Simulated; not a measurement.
# Fe4C4O12, PBE: a self-consistent calculation at fixed positions

Program: an electronic-structure code (development build), plane waves with its own PAW datasets. The cell matches entry 9015828 of the Crystallography Open Database, at 0.981 times its volume per atom.

## Input

Lengths are in Å, energies in eV and positions fractional. Keys for the starting density, mixing and convergence are left out.

```yaml
crystal:
  lattice:
    - [0.0, 2.5918027, 8.91405015]
    - [-2.24457431, -1.29591129, 8.91405015]
    - [2.24457431, -1.29591129, 8.91405015]
  atoms:
    - { symbol: Fe, position: [0.0, 0.0, 0.0] }
    - { symbol: Fe, position: [0.5, 0.5, 0.5] }
    - { symbol: Fe, position: [0.25, 0.25, 0.25] }
    - { symbol: Fe, position: [0.75, 0.75, 0.75] }
    - { symbol: C, position: [0.125, 0.125, 0.125] }
    - { symbol: C, position: [0.625, 0.625, 0.625] }
    - { symbol: C, position: [0.375, 0.375, 0.375] }
    - { symbol: C, position: [0.875, 0.875, 0.875] }
    - { symbol: O, position: [0.125, 0.847, 0.403] }
    - { symbol: O, position: [0.625, 0.347, 0.903] }
    - { symbol: O, position: [0.403, 0.125, 0.847] }
    - { symbol: O, position: [0.903, 0.625, 0.347] }
    - { symbol: O, position: [0.347, 0.903, 0.625] }
    - { symbol: O, position: [0.847, 0.403, 0.125] }
    - { symbol: O, position: [0.375, 0.653, 0.097] }
    - { symbol: O, position: [0.875, 0.153, 0.597] }
    - { symbol: O, position: [0.097, 0.375, 0.653] }
    - { symbol: O, position: [0.597, 0.875, 0.153] }
    - { symbol: O, position: [0.153, 0.597, 0.875] }
    - { symbol: O, position: [0.653, 0.097, 0.375] }
kpoints:
  mp_grid: { grid: [5, 5, 5], shift: [0.0, 0.0, 0.0] }
magnetization:
  spin_polarized: false
scf:
  occupations: { method: fermi_dirac }
hamiltonian:
  pseudopotentials: { kind: paw }
  xc: pbe
basis:
  ecutwfc: 420
```

## Result

- Free energy: -25724.3666 eV per cell, -1286.2183 eV per atom (its zero depends on the PAW datasets)
- Energy extrapolated to zero smearing: -25724.3539 eV per cell
- Valence electrons: 152
- k-points at the start of the run: 19
- Spin: not polarised

Electrons near each atom are the smooth valence density's integral over a sphere (radii in Å: Fe 1.40, C 1.06, O 0.95). The spheres may overlap, only waves up to 11 Å⁻¹ are summed, and the values aren't ionic charges.

| Atom | Electrons |
|---|---|
| Fe 1 | 16.43 |
| Fe 2 | 16.43 |
| Fe 3 | 16.43 |
| Fe 4 | 16.43 |
| C 5 | 6.47 |
| C 6 | 6.47 |
| C 7 | 6.47 |
| C 8 | 6.47 |
| O 9 | 6.08 |
| O 10 | 6.08 |
| O 11 | 6.08 |
| O 12 | 6.08 |
| O 13 | 6.08 |
| O 14 | 6.08 |
| O 15 | 6.08 |
| O 16 | 6.08 |
| O 17 | 6.08 |
| O 18 | 6.08 |
| O 19 | 6.08 |
| O 20 | 6.08 |

Long-wave Fourier components of the smooth valence density, as its integral over the cell times exp(-iG·r), in electrons:

| h k l | d, Å | Re | Im |
|---|---|---|---|
| 2 1 1 | 3.361 | 27.0 | 0.00 |
| 1 2 1 | 3.361 | 27.0 | 0.00 |
| 1 1 2 | 3.361 | 27.0 | 0.00 |
| 3 3 2 | 2.535 | 57.9 | 0.00 |
| 3 2 3 | 2.535 | 57.9 | 0.00 |
| 2 3 3 | 2.535 | 57.9 | 0.00 |
| 0 1 -1 | 2.245 | 25.0 | 0.00 |
| 1 0 -1 | 2.245 | 25.0 | 0.00 |
| 1 -1 0 | 2.245 | 25.0 | 0.00 |
| 4 4 4 | 2.228 | -9.71 | 0.00 |
| 2 3 1 | 2.005 | 28.1 | 0.00 |
| 3 2 1 | 2.005 | -28.1 | 0.00 |
| 3 1 2 | 2.005 | 28.1 | 0.00 |
| 2 1 3 | 2.005 | -28.1 | 0.00 |

This state isn't known to be the ground state.
